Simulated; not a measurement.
# Ag2Ge2Ca, r2SCAN: a self-consistent calculation at fixed positions

Program: an electronic-structure code (development build), plane waves with its own PAW datasets. The cell is strained, with displaced atoms. It was generated, and needn't be a real material.

## Input

Lengths are in Å, energies in eV and positions fractional. Keys for the starting density, mixing and convergence are left out.

```yaml
crystal:
  lattice:
    - [-0.019732, 4.482859, -0.001431]
    - [4.332631, -0.019732, 0.042181]
    - [2.103212, 2.233369, -5.448314]
  atoms:
    - { symbol: Ag, position: [0.738837, 0.260726, 0.490364] }
    - { symbol: Ag, position: [0.254394, 0.74245, 0.500509] }
    - { symbol: Ge, position: [0.413912, 0.378936, 0.213996] }
    - { symbol: Ge, position: [0.622506, 0.626107, 0.770239] }
    - { symbol: Ca, position: [0.009962, 0.987046, 0.999245] }
kpoints:
  mp_grid: { grid: [4, 5, 4], shift: [0.0, 0.0, 0.5] }
magnetization:
  spin_polarized: false
scf:
  occupations: { method: fermi_dirac, width: 0.0228 }
  lower_state_search: "off"
hamiltonian:
  pseudopotentials: { kind: paw }
  xc: r2scan
basis:
  ecutwfc: 500
```

## Result

- Free energy: -25636.8056 eV per cell, -5127.3611 eV per atom (its zero depends on the PAW datasets)
- Energy extrapolated to zero smearing: -25636.8039 eV per cell
- Valence electrons: 76
- k-points at the start of the run: 40
- Spin: not polarised

Electrons near each atom are the smooth valence density's integral over a sphere (radii in Å: Ag 1.40, Ge 1.40, Ca 1.40). The spheres may overlap, only waves up to 11 Å⁻¹ are summed, and the values aren't ionic charges.

| Atom | Electrons |
|---|---|
| Ag 1 | 18.14 |
| Ag 2 | 18.12 |
| Ge 3 | 13.03 |
| Ge 4 | 13.03 |
| Ca 5 | 8.32 |

Long-wave Fourier components of the smooth valence density, as its integral over the cell times exp(-iG·r), in electrons:

| h k l | d, Å | Re | Im |
|---|---|---|---|
| 0 0 1 | 5.468 | -20.9 | -0.70 |
| 1 0 1 | 4.149 | -7.31 | 0.80 |
| 1 0 0 | 4.147 | -12.4 | 1.58 |
| 0 1 0 | 4.054 | -10.9 | 0.84 |
| 0 1 1 | 4.001 | -10.6 | -0.01 |
| 1 -1 0 | 3.129 | -0.66 | -3.58 |
| 1 1 1 | 3.101 | -0.57 | -2.49 |
| 1 0 2 | 2.829 | 12.5 | -0.65 |
| 1 0 -1 | 2.828 | 14.1 | -1.75 |
| 0 1 -1 | 2.816 | 17.9 | -0.36 |
| 0 1 2 | 2.763 | 13.1 | 1.13 |
| 0 0 2 | 2.734 | 11.4 | -0.31 |
| 1 -1 1 | 2.733 | 29.3 | 0.64 |
| 1 1 0 | 2.713 | 30.9 | 0.04 |

This state isn't known to be the ground state.
